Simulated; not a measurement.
# O8Li2Fe2Si2, PBE: a self-consistent calculation at fixed positions

Program: an electronic-structure code (development build), plane waves with its own PAW datasets. The cell is a known structure type with other elements put in, then strained and with its atoms displaced. It was generated, and needn't be a real material.

## Input

Lengths are in Å, energies in eV and positions fractional. Keys for the starting density, mixing and convergence are left out.

```yaml
crystal:
  lattice:
    - [2.660799, 4.027807, -0.002127]
    - [2.690024, -4.047357, -0.041555]
    - [0.048707, -0.029408, -5.923999]
  atoms:
    - { symbol: O, position: [0.688196, 0.753906, 0.737554] }
    - { symbol: O, position: [0.285331, 0.236436, 0.245487] }
    - { symbol: O, position: [0.768034, 0.684001, 0.248359] }
    - { symbol: O, position: [0.237683, 0.315622, 0.74475] }
    - { symbol: Li, position: [0.646279, 0.319327, 0.741839] }
    - { symbol: Li, position: [0.345558, 0.68153, 0.240656] }
    - { symbol: Fe, position: [0.998789, 0.001429, 0.99607] }
    - { symbol: Fe, position: [0.99726, 0.991008, 0.496154] }
    - { symbol: Si, position: [0.354462, 0.636869, 0.756467] }
    - { symbol: Si, position: [0.66706, 0.368526, 0.2666] }
    - { symbol: O, position: [0.242127, 0.759551, 0.971301] }
    - { symbol: O, position: [0.755597, 0.261116, 0.450333] }
    - { symbol: O, position: [0.753544, 0.236769, 0.038871] }
    - { symbol: O, position: [0.229306, 0.738207, 0.555346] }
kpoints:
  mp_grid: { grid: [4, 4, 3], shift: [0.0, 0.0, 0.5] }
magnetization:
  spin_polarized: false
scf:
  occupations: { method: fermi_dirac, width: 0.0126 }
  lower_state_search: "off"
hamiltonian:
  pseudopotentials: { kind: paw }
  xc: pbe
basis:
  ecutwfc: 420
```

## Result

- Free energy: -15181.5860 eV per cell, -1084.3990 eV per atom (its zero depends on the PAW datasets)
- Energy extrapolated to zero smearing: -15181.5793 eV per cell
- Valence electrons: 94
- k-points at the start of the run: 26
- Spin: not polarised

Electrons near each atom are the smooth valence density's integral over a sphere (radii in Å: O 0.95, Li 1.40, Fe 1.40, Si 1.40). The spheres may overlap, only waves up to 11 Å⁻¹ are summed, and the values aren't ionic charges.

| Atom | Electrons |
|---|---|
| O 1 | 5.93 |
| O 2 | 5.76 |
| O 3 | 6.00 |
| O 4 | 5.97 |
| Li 5 | 3.86 |
| Li 6 | 3.92 |
| Fe 7 | 15.83 |
| Fe 8 | 15.73 |
| Si 9 | 9.90 |
| Si 10 | 9.87 |
| O 11 | 5.87 |
| O 12 | 6.10 |
| O 13 | 5.82 |
| O 14 | 5.93 |

Long-wave Fourier components of the smooth valence density, as its integral over the cell times exp(-iG·r), in electrons:

| h k l | d, Å | Re | Im |
|---|---|---|---|
| 0 0 1 | 5.923 | -0.25 | -0.14 |
| 0 1 0 | 4.475 | 18.3 | 0.70 |
| 1 0 0 | 4.445 | 20.8 | 0.18 |
| 1 -1 0 | 4.037 | 20.5 | -0.47 |
| 0 1 1 | 3.604 | -3.05 | -0.95 |
| 1 0 1 | 3.570 | 4.62 | -1.99 |
| 1 0 -1 | 3.542 | -5.12 | 0.09 |
| 0 1 -1 | 3.538 | 5.99 | -0.28 |
| 1 -1 -1 | 3.351 | 6.29 | 0.83 |
| 1 -1 1 | 3.321 | -7.18 | 1.44 |
| 0 0 2 | 2.962 | 14.3 | -1.12 |
| 1 1 0 | 2.675 | 26.6 | 0.51 |
| 0 1 2 | 2.492 | 27.1 | 1.54 |
| 1 0 2 | 2.474 | 23.3 | 1.64 |

This state isn't known to be the ground state.
